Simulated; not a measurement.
# Gd2Mg4, a composed functional: a self-consistent calculation at fixed positions

Program: an electronic-structure code (development build), plane waves with its own PAW datasets. The cell is strained, with displaced atoms. It was generated, and needn't be a real material.

## Input

Lengths are in Å, energies in eV and positions fractional. Keys for the starting density, mixing and convergence are left out.

```yaml
crystal:
  lattice:
    - [0.063122, 4.247957, 4.344926]
    - [4.343543, 0.053697, 4.354351]
    - [4.290583, 4.204423, 0.106656]
  atoms:
    - { symbol: Gd, position: [0.954138, 0.030658, 0.030583] }
    - { symbol: Gd, position: [0.232947, 0.258749, 0.253825] }
    - { symbol: Mg, position: [0.657934, 0.59019, 0.631866] }
    - { symbol: Mg, position: [0.125963, 0.56098, 0.660509] }
    - { symbol: Mg, position: [0.600341, 0.638106, 0.107572] }
    - { symbol: Mg, position: [0.65284, 0.118128, 0.59617] }
kpoints:
  mp_grid: { grid: [4, 4, 4], shift: [0.0, 0.0, 0.0] }
magnetization:
  spin_polarized: false
scf:
  occupations: { method: fermi_dirac }
  lower_state_search: "off"
hamiltonian:
  pseudopotentials: { kind: paw }
  xc:
    exchange: { pbe: { weight: 1.0, kappa: 0.47, mu: 0.2086 } }
    correlation: pbe
basis:
  ecutwfc: 420
```

## Result

- Free energy: -26276.3500 eV per cell, -4379.3917 eV per atom (its zero depends on the PAW datasets)
- Energy extrapolated to zero smearing: -26275.4647 eV per cell
- Valence electrons: 76
- k-points at the start of the run: 36
- Spin: not polarised

Electrons near each atom are the smooth valence density's integral over a sphere (radii in Å: Gd 1.40, Mg 1.40). The spheres may overlap, only waves up to 11 Å⁻¹ are summed, and the values aren't ionic charges.

| Atom | Electrons |
|---|---|
| Gd 1 | 15.84 |
| Gd 2 | 15.82 |
| Mg 3 | 9.00 |
| Mg 4 | 9.00 |
| Mg 5 | 8.98 |
| Mg 6 | 9.00 |

Long-wave Fourier components of the smooth valence density, as its integral over the cell times exp(-iG·r), in electrons:

| h k l | d, Å | Re | Im |
|---|---|---|---|
| 1 1 1 | 5.004 | 4.61 | -1.64 |
| 0 1 0 | 4.920 | -1.16 | -8.51 |
| 1 0 0 | 4.908 | 4.75 | 3.03 |
| 0 0 1 | 4.841 | 2.93 | -3.90 |
| 1 1 0 | 4.294 | -1.44 | -0.12 |
| 0 1 1 | 4.284 | -0.09 | -3.95 |
| 1 0 1 | 4.199 | -2.27 | -0.06 |
| 1 2 1 | 3.075 | 19.9 | -0.73 |
| 2 1 1 | 3.037 | 20.7 | 5.41 |
| 1 1 2 | 3.002 | 20.7 | -3.19 |
| 1 -1 0 | 2.996 | 19.5 | 9.63 |
| 1 0 -1 | 2.993 | 19.3 | 0.74 |
| 0 1 -1 | 2.968 | 19.4 | 7.94 |
| 2 2 1 | 2.620 | 19.7 | -17.2 |

This state isn't known to be the ground state.
